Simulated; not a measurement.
# ZnBr2, a composed functional: a self-consistent calculation at fixed positions

Program: an electronic-structure code (development build), plane waves with its own PAW datasets. The cell is strained, with displaced atoms. It was generated, and needn't be a real material.

## Input

Lengths are in Å, energies in eV and positions fractional. Keys for the starting density, mixing and convergence are left out.

```yaml
crystal:
  lattice:
    - [3.862652, -0.000368, -0.001201]
    - [-1.931645, 3.349031, -0.004477]
    - [-0.001701, -2.241898, 6.14291]
  atoms:
    - { symbol: Zn, position: [0.984026, 0.980097, 0.995059] }
    - { symbol: Br, position: [0.255562, 0.49634, 0.749686] }
    - { symbol: Br, position: [0.713823, 0.491133, 0.235127] }
kpoints:
  mp_grid: { grid: [6, 6, 3], shift: [0.0, 0.5, 0.5] }
magnetization:
  spin_polarized: false
scf:
  occupations: { method: gaussian, width: 0.1306 }
  lower_state_search: "off"
hamiltonian:
  pseudopotentials: { kind: paw }
  xc: { exchange: { b88: 0.82, rpbe: 0.18 }, correlation: pbe }
basis:
  ecutwfc: 420
```

## Result

- Free energy: -8917.7349 eV per cell, -2972.5783 eV per atom (its zero depends on the PAW datasets)
- Energy extrapolated to zero smearing: -8917.7349 eV per cell
- Valence electrons: 26
- k-points at the start of the run: 54
- Spin: not polarised

Electrons near each atom are the smooth valence density's integral over a sphere (radii in Å: Zn 1.40, Br 1.40). The spheres may overlap, only waves up to 11 Å⁻¹ are summed, and the values aren't ionic charges.

| Atom | Electrons |
|---|---|
| Zn 1 | 10.94 |
| Br 2 | 6.09 |
| Br 3 | 6.09 |

Long-wave Fourier components of the smooth valence density, as its integral over the cell times exp(-iG·r), in electrons:

| h k l | d, Å | Re | Im |
|---|---|---|---|
| 0 0 1 | 6.139 | 11.2 | 0.36 |
| 0 1 -1 | 3.297 | 8.51 | 0.82 |
| 1 -1 0 | 3.292 | 9.51 | -0.17 |
| 1 0 0 | 3.291 | 7.82 | 0.79 |
| 1 0 -1 | 3.147 | 2.33 | 0.29 |
| 1 -1 1 | 3.146 | 2.47 | -0.59 |
| 0 1 0 | 3.144 | 2.28 | 0.83 |
| 0 0 2 | 3.070 | 2.60 | -0.04 |
| 0 1 -2 | 2.712 | 12.5 | 0.25 |
| 1 -1 -1 | 2.706 | 12.5 | -0.40 |
| 1 0 1 | 2.704 | 12.3 | 1.68 |
| 1 0 -2 | 2.479 | 7.57 | 0.29 |
| 1 -1 2 | 2.478 | 6.67 | 0.15 |
| 0 1 1 | 2.474 | 7.10 | 1.14 |

This state isn't known to be the ground state.
